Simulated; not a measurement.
# Rh2Ga5Li2S4InCd, PBE: a self-consistent calculation at fixed positions

Program: an electronic-structure code (development build), plane waves with its own PAW datasets. The cell is a stack of two films. It was generated, and needn't be a real material.

## Input

Lengths are in Å, energies in eV and positions fractional. Keys for the starting density, mixing and convergence are left out.

```yaml
crystal:
  lattice:
    - [4.154758, -0.045289, -0.079373]
    - [-2.1166, 3.386776, 0.090489]
    - [-0.386937, 0.285972, 20.198798]
  atoms:
    - { symbol: Rh, position: [0.805347, 0.809936, 0.071131] }
    - { symbol: Rh, position: [0.504861, 0.165604, 0.260882] }
    - { symbol: Ga, position: [0.174481, 0.512347, 0.022086] }
    - { symbol: Ga, position: [0.850169, 0.849333, 0.216371] }
    - { symbol: Ga, position: [0.474215, 0.162621, 0.119361] }
    - { symbol: Ga, position: [0.165612, 0.495465, 0.304997] }
    - { symbol: Li, position: [0.171638, 0.506238, 0.167247] }
    - { symbol: Li, position: [0.816668, 0.819402, 0.350169] }
    - { symbol: S, position: [0.818619, 0.759159, 0.596698] }
    - { symbol: S, position: [0.184596, 0.469146, 0.452357] }
    - { symbol: Ga, position: [0.164104, 0.439673, 0.563193] }
    - { symbol: In, position: [0.152133, 0.431728, 0.870034] }
    - { symbol: Cd, position: [0.800046, 0.780914, 0.706104] }
    - { symbol: S, position: [0.501456, 0.13191, 0.936979] }
    - { symbol: S, position: [0.157556, 0.438547, 0.754709] }
kpoints:
  mp_grid: { grid: [5, 5, 1], shift: [0.0, 0.0, 0.5] }
magnetization:
  spin_polarized: false
scf:
  occupations: { method: fermi_dirac }
  lower_state_search: "off"
hamiltonian:
  pseudopotentials: { kind: paw }
  xc: pbe
basis:
  ecutwfc: 420
```

## Result

- Free energy: -49594.4707 eV per cell, -3306.2980 eV per atom (its zero depends on the PAW datasets)
- Energy extrapolated to zero smearing: -49594.3730 eV per cell
- Valence electrons: 162
- k-points at the start of the run: 13
- Spin: not polarised

Electrons near each atom are the smooth valence density's integral over a sphere (radii in Å: Rh 1.40, Ga 1.40, Li 1.40, S 1.32, In 1.40, Cd 1.40). The spheres may overlap, only waves up to 11 Å⁻¹ are summed, and the values aren't ionic charges.

| Atom | Electrons |
|---|---|
| Rh 1 | 16.48 |
| Rh 2 | 16.57 |
| Ga 3 | 12.08 |
| Ga 4 | 12.31 |
| Ga 5 | 12.27 |
| Ga 6 | 12.26 |
| Li 7 | 3.25 |
| Li 8 | 2.82 |
| S 9 | 5.53 |
| S 10 | 5.18 |
| Ga 11 | 12.12 |
| In 12 | 11.54 |
| Cd 13 | 19.02 |
| S 14 | 5.21 |
| S 15 | 5.51 |

Long-wave Fourier components of the smooth valence density, as its integral over the cell times exp(-iG·r), in electrons:

| h k l | d, Å | Re | Im |
|---|---|---|---|
| 0 0 1 | 20.181 | 20.9 | -21.2 |
| 0 0 2 | 10.091 | -19.6 | -27.7 |
| 0 0 3 | 6.727 | 12.8 | 7.17 |
| 0 0 4 | 5.045 | 15.6 | -18.9 |
| 0 0 5 | 4.036 | -27.5 | -14.2 |
| 1 -1 0 | 3.568 | 14.0 | 18.9 |
| 1 -1 -1 | 3.542 | 12.4 | -17.7 |
| 1 0 0 | 3.499 | 15.0 | -3.09 |
| 1 -1 1 | 3.485 | -16.3 | 5.01 |
| 1 0 -1 | 3.457 | -4.08 | -12.7 |
| 1 0 1 | 3.438 | -8.59 | 17.6 |
| 1 -1 -2 | 3.415 | 2.16 | 37.1 |
| 0 0 6 | 3.364 | -24.4 | -21.7 |
| 0 1 0 | 3.362 | -16.7 | 8.91 |

This state isn't known to be the ground state.
